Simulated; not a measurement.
# Gd3Mg3Au3S2CuSc, RPBE: a self-consistent calculation at fixed positions

Program: an electronic-structure code (development build), plane waves with its own PAW datasets. The cell is a stack of two films. It was generated, and needn't be a real material.

## Input

Lengths are in Å, energies in eV and positions fractional. Keys for the starting density, mixing and convergence are left out.

```yaml
crystal:
  lattice:
    - [3.649685, -0.08985, -0.006037]
    - [-0.160109, 6.56093, -0.010485]
    - [-0.017036, -0.016605, 10.683983]
  atoms:
    - { symbol: Gd, position: [0.979433, 0.867244, 0.364925] }
    - { symbol: Gd, position: [0.897513, 0.434707, 0.077565] }
    - { symbol: Gd, position: [0.910837, 0.348416, 0.47499] }
    - { symbol: Mg, position: [0.415486, 0.699241, 0.565575] }
    - { symbol: Mg, position: [0.396354, 0.790313, 0.087236] }
    - { symbol: Mg, position: [0.426207, 0.182996, 0.24831] }
    - { symbol: Au, position: [0.392717, 0.566773, 0.318591] }
    - { symbol: Au, position: [0.396188, 0.053528, 0.516823] }
    - { symbol: Au, position: [0.933149, 0.039443, 0.070577] }
    - { symbol: S, position: [0.974019, 0.238689, 0.817734] }
    - { symbol: S, position: [0.449533, 0.712766, 0.91064] }
    - { symbol: Cu, position: [0.977169, 0.860317, 0.815031] }
    - { symbol: Sc, position: [0.423222, 0.448406, 0.735259] }
kpoints:
  mp_grid: { grid: [5, 3, 2], shift: [0.5, 0.0, 0.5] }
magnetization:
  spin_polarized: false
scf:
  occupations: { method: fermi_dirac }
  lower_state_search: "off"
hamiltonian:
  pseudopotentials: { kind: paw }
  xc: rpbe
basis:
  ecutwfc: 420
```

## Result

- Free energy: -83860.8129 eV per cell, -6450.8318 eV per atom (its zero depends on the PAW datasets)
- Energy extrapolated to zero smearing: -83859.5888 eV per cell
- Valence electrons: 183
- k-points at the start of the run: 15
- Spin: not polarised

Electrons near each atom are the smooth valence density's integral over a sphere (radii in Å: Gd 1.40, Mg 1.40, Au 1.40, S 1.32, Cu 1.40, Sc 1.40). The spheres may overlap, only waves up to 11 Å⁻¹ are summed, and the values aren't ionic charges.

| Atom | Electrons |
|---|---|
| Gd 1 | 16.28 |
| Gd 2 | 16.01 |
| Gd 3 | 16.15 |
| Mg 4 | 9.38 |
| Mg 5 | 9.96 |
| Mg 6 | 9.25 |
| Au 7 | 18.14 |
| Au 8 | 18.20 |
| Au 9 | 18.05 |
| S 10 | 5.43 |
| S 11 | 5.68 |
| Cu 12 | 18.45 |
| Sc 13 | 9.78 |

Long-wave Fourier components of the smooth valence density, as its integral over the cell times exp(-iG·r), in electrons:

| h k l | d, Å | Re | Im |
|---|---|---|---|
| 0 0 1 | 10.684 | -9.39 | -21.2 |
| 0 1 0 | 6.555 | 8.79 | 9.36 |
| 0 1 -1 | 5.595 | 9.86 | 1.32 |
| 0 1 1 | 5.579 | -1.97 | 9.64 |
| 0 0 2 | 5.342 | 15.4 | 7.70 |
| 0 1 -2 | 4.148 | 28.1 | -11.7 |
| 0 1 2 | 4.134 | -5.15 | -10.0 |
| 1 0 0 | 3.646 | 12.7 | -9.62 |
| 0 0 3 | 3.561 | -15.9 | -32.0 |
| 1 0 -1 | 3.454 | 24.0 | 10.6 |
| 1 0 1 | 3.447 | 20.5 | 20.0 |
| 0 2 0 | 3.277 | 11.9 | 17.9 |
| 1 -1 0 | 3.255 | 6.21 | 4.20 |
| 0 2 -1 | 3.136 | 17.0 | 15.2 |

This state isn't known to be the ground state.
